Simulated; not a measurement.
# Ni2Ag4O4, r2SCAN +U: a self-consistent calculation at fixed positions

Program: an electronic-structure code (development build), plane waves with its own PAW datasets. The cell matches entry 1509683 of the Crystallography Open Database, at 1.033 times its volume per atom.

## Input

Lengths are in Å, energies in eV and positions fractional. Keys for the starting density, mixing and convergence are left out.

```yaml
crystal:
  lattice:
    - [1.47537954, -0.85181146, 16.19330247]
    - [-1.47537954, 0.85181146, 8.09665123]
    - [1.47537954, 2.55543438, 0.0]
  atoms:
    - { symbol: Ni, position: [0.0, 0.0, 0.0] }
    - { symbol: Ni, position: [0.5, 0.0, 0.5] }
    - { symbol: Ag, position: [0.21395, 0.21395, 0.0] }
    - { symbol: Ag, position: [0.71395, 0.21395, 0.5] }
    - { symbol: Ag, position: [0.28605, 0.78605, 0.5] }
    - { symbol: Ag, position: [0.78605, 0.78605, 0.0] }
    - { symbol: O, position: [0.37589, 0.37589, 0.0] }
    - { symbol: O, position: [0.87589, 0.37589, 0.5] }
    - { symbol: O, position: [0.12411, 0.62411, 0.5] }
    - { symbol: O, position: [0.62411, 0.62411, 0.0] }
kpoints:
  mp_grid: { grid: [4, 7, 6], shift: [0.5, 0.0, 0.5] }
magnetization:
  spin_polarized: true
scf:
  occupations: { method: methfessel_paxton, width: 0.1066 }
hamiltonian:
  pseudopotentials: { kind: paw }
  xc: r2scan
  hubbard:
    projectors: all-electron-ortho-atomic
    sites: [{ species: Ni, l: d, u: 3.2, j: 0.65 }]
basis:
  ecutwfc: 500
```

## Result

- Free energy: -44374.9172 eV per cell, -4437.4917 eV per atom (its zero depends on the PAW datasets)
- Energy extrapolated to zero smearing: -44374.9175 eV per cell
- Valence electrons: 136
- k-points at the start of the run: 42
- Spin: collinear
- Total spin moment of the cell: about 2.4 μB

Electrons near each atom are the smooth valence density's integral over a sphere (radii in Å: Ni 1.38, Ag 1.40, O 0.95). The spheres may overlap, only waves up to 11 Å⁻¹ are summed, and the values aren't ionic charges. The spin moments are the program's own, from other spheres that don't overlap.

| Atom | Electrons | Spin moment, μB |
|---|---|---|
| Ni 1 | 18.08 | 1.39 |
| Ni 2 | 18.08 | 1.39 |
| Ag 3 | 17.99 | 0.00 |
| Ag 4 | 17.99 | 0.00 |
| Ag 5 | 17.99 | 0.00 |
| Ag 6 | 17.99 | 0.00 |
| O 7 | 5.64 | -0.14 |
| O 8 | 5.64 | -0.14 |
| O 9 | 5.64 | -0.14 |
| O 10 | 5.64 | -0.14 |

Long-wave Fourier components of the smooth valence density, as its integral over the cell times exp(-iG·r), in electrons:

| h k l | d, Å | Re | Im |
|---|---|---|---|
| 2 1 0 | 8.097 | 5.56 | 0.00 |
| 4 2 0 | 4.048 | 17.1 | 0.00 |
| 6 3 0 | 2.699 | 54.5 | 0.00 |
| 1 0 1 | 2.541 | 23.4 | 0.00 |
| 1 0 -1 | 2.541 | 23.4 | 0.00 |
| 0 1 0 | 2.541 | 23.4 | 0.00 |
| 1 1 -1 | 2.501 | -14.4 | 0.00 |
| 1 1 1 | 2.501 | -14.4 | 0.00 |
| 2 0 0 | 2.501 | -14.4 | 0.00 |
| 3 1 -1 | 2.355 | 34.1 | 0.00 |
| 3 1 1 | 2.355 | 34.1 | 0.00 |
| 2 2 0 | 2.355 | 34.1 | 0.00 |
| 3 2 -1 | 2.262 | 68.7 | 0.00 |
| 3 2 1 | 2.262 | 68.7 | 0.00 |

This state isn't known to be the ground state.
